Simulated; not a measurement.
# BaTb2VO5, PBE: a self-consistent calculation at fixed positions

Program: an electronic-structure code (development build), plane waves with its own PAW datasets. The cell is a known structure type with other elements put in, then strained and with its atoms displaced. It was generated, and needn't be a real material.

## Input

Lengths are in Å, energies in eV and positions fractional. Keys for the starting density, mixing and convergence are left out.

```yaml
crystal:
  lattice:
    - [0.030509, 6.075022, -0.175212]
    - [3.872677, 0.019939, -0.031778]
    - [1.999428, 3.219848, -5.884462]
  atoms:
    - { symbol: Ba, position: [0.496714, 0.028478, 0.026105] }
    - { symbol: Tb, position: [0.219125, 0.225101, 0.600601] }
    - { symbol: Tb, position: [0.830795, 0.750796, 0.389604] }
    - { symbol: V, position: [0.006756, 0.513627, 0.992473] }
    - { symbol: O, position: [0.405957, 0.571949, 0.669435] }
    - { symbol: O, position: [0.925869, 0.630221, 0.686627] }
    - { symbol: O, position: [0.62761, 0.382572, 0.272349] }
    - { symbol: O, position: [0.11256, 0.337521, 0.299987] }
    - { symbol: O, position: [0.020076, 0.040514, 0.983843] }
kpoints:
  mp_grid: { grid: [4, 5, 3], shift: [0.5, 0.0, 0.0] }
magnetization:
  spin_polarized: false
scf:
  occupations: { method: fermi_dirac }
  lower_state_search: "off"
hamiltonian:
  pseudopotentials: { kind: paw }
  xc: pbe
basis:
  ecutwfc: 420
```

## Result

- Free energy: -31587.8364 eV per cell, -3509.7596 eV per atom (its zero depends on the PAW datasets)
- Energy extrapolated to zero smearing: -31587.0308 eV per cell
- Valence electrons: 91
- k-points at the start of the run: 30
- Spin: not polarised

Electrons near each atom are the smooth valence density's integral over a sphere (radii in Å: Ba 1.40, Tb 1.40, V 1.40, O 0.95). The spheres may overlap, only waves up to 11 Å⁻¹ are summed, and the values aren't ionic charges.

| Atom | Electrons |
|---|---|
| Ba 1 | 7.37 |
| Tb 2 | 17.16 |
| Tb 3 | 16.99 |
| V 4 | 12.57 |
| O 5 | 5.67 |
| O 6 | 5.60 |
| O 7 | 5.62 |
| O 8 | 5.61 |
| O 9 | 5.79 |

Long-wave Fourier components of the smooth valence density, as its integral over the cell times exp(-iG·r), in electrons:

| h k l | d, Å | Re | Im |
|---|---|---|---|
| 0 0 1 | 5.773 | -9.13 | -1.68 |
| 1 0 1 | 5.505 | 20.0 | 1.16 |
| 1 0 0 | 5.246 | 21.1 | -3.20 |
| 0 1 1 | 3.689 | 6.67 | -2.09 |
| 0 1 0 | 3.654 | -12.2 | -2.95 |
| 1 0 2 | 3.340 | -11.6 | 4.71 |
| 1 1 1 | 3.278 | 12.6 | -1.36 |
| 1 -1 0 | 3.250 | 17.4 | -6.60 |
| 1 0 -1 | 3.167 | -12.1 | 1.99 |
| 2 0 1 | 3.033 | 20.9 | -5.92 |
| 1 1 2 | 2.908 | -18.7 | -0.79 |
| 0 0 2 | 2.886 | 7.49 | -2.17 |
| 1 -1 1 | 2.854 | -27.7 | 3.40 |
| 1 -1 -1 | 2.811 | -20.4 | 1.59 |

This state isn't known to be the ground state.
